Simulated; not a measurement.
# O6F2Eu6C2, r2SCAN: a self-consistent calculation at fixed positions

Program: an electronic-structure code (development build), plane waves with its own PAW datasets. The cell is a known structure type with other elements put in, then strained and with its atoms displaced. It was generated, and needn't be a real material.

## Input

Lengths are in Å, energies in eV and positions fractional. Keys for the starting density, mixing and convergence are left out.

```yaml
crystal:
  lattice:
    - [3.49994, 2.037246, 5.128589]
    - [-3.497798, 2.009299, 5.138088]
    - [-0.023132, -4.012026, 5.11981]
  atoms:
    - { symbol: O, position: [0.941215, 0.740443, 0.579198] }
    - { symbol: O, position: [0.591199, 0.924607, 0.741249] }
    - { symbol: O, position: [0.759309, 0.571409, 0.916197] }
    - { symbol: O, position: [0.069587, 0.254491, 0.424377] }
    - { symbol: O, position: [0.429279, 0.080537, 0.24445] }
    - { symbol: O, position: [0.239432, 0.426643, 0.090451] }
    - { symbol: F, position: [0.987557, 0.980001, 0.009479] }
    - { symbol: F, position: [0.502064, 0.49229, 0.49924] }
    - { symbol: Eu, position: [0.327068, 0.748867, 0.179656] }
    - { symbol: Eu, position: [0.181943, 0.31563, 0.759894] }
    - { symbol: Eu, position: [0.752351, 0.167061, 0.322324] }
    - { symbol: Eu, position: [0.681651, 0.247179, 0.823286] }
    - { symbol: Eu, position: [0.822899, 0.676464, 0.25522] }
    - { symbol: Eu, position: [0.243663, 0.820812, 0.667235] }
    - { symbol: C, position: [0.747487, 0.750455, 0.750694] }
    - { symbol: C, position: [0.242781, 0.243552, 0.251177] }
kpoints:
  mp_grid: { grid: [3, 3, 3], shift: [0.0, 0.5, 0.5] }
magnetization:
  spin_polarized: false
scf:
  occupations: { method: fermi_dirac, width: 0.0118 }
  lower_state_search: standard
hamiltonian:
  pseudopotentials: { kind: paw }
  xc: r2scan
basis:
  ecutwfc: 500
```

## Result

- Free energy: -58172.9294 eV per cell, -3635.8081 eV per atom (its zero depends on the PAW datasets)
- Energy extrapolated to zero smearing: -58172.9218 eV per cell
- Valence electrons: 160
- k-points at the start of the run: 14
- Spin: not polarised

Electrons near each atom are the smooth valence density's integral over a sphere (radii in Å: O 0.95, F 0.96, Eu 1.40, C 1.06). The spheres may overlap, only waves up to 11 Å⁻¹ are summed, and the values aren't ionic charges.

| Atom | Electrons |
|---|---|
| O 1 | 6.04 |
| O 2 | 6.23 |
| O 3 | 6.16 |
| O 4 | 6.14 |
| O 5 | 6.11 |
| O 6 | 6.16 |
| F 7 | 6.81 |
| F 8 | 6.80 |
| Eu 9 | 15.01 |
| Eu 10 | 15.01 |
| Eu 11 | 15.02 |
| Eu 12 | 15.02 |
| Eu 13 | 15.04 |
| Eu 14 | 15.02 |
| C 15 | 7.01 |
| C 16 | 6.97 |

Long-wave Fourier components of the smooth valence density, as its integral over the cell times exp(-iG·r), in electrons:

| h k l | d, Å | Re | Im |
|---|---|---|---|
| 1 0 0 | 5.650 | 1.73 | 1.01 |
| 0 1 0 | 5.625 | 0.75 | 0.47 |
| 0 0 1 | 5.610 | -0.96 | -1.09 |
| 1 1 1 | 5.129 | -1.87 | 0.61 |
| 0 1 1 | 4.768 | 7.45 | -1.79 |
| 1 1 0 | 4.759 | 6.77 | 2.62 |
| 1 0 1 | 4.737 | 6.35 | 1.03 |
| 1 0 -1 | 3.500 | -5.24 | 0.17 |
| 1 -1 0 | 3.499 | -6.60 | 0.21 |
| 0 1 -1 | 3.476 | -6.74 | -0.66 |
| 1 2 1 | 3.250 | 16.1 | -0.42 |
| 2 1 1 | 3.250 | 15.7 | 4.95 |
| 1 1 2 | 3.237 | 18.4 | -2.54 |
| 1 -1 -1 | 2.980 | -0.99 | 0.59 |

This state isn't known to be the ground state.
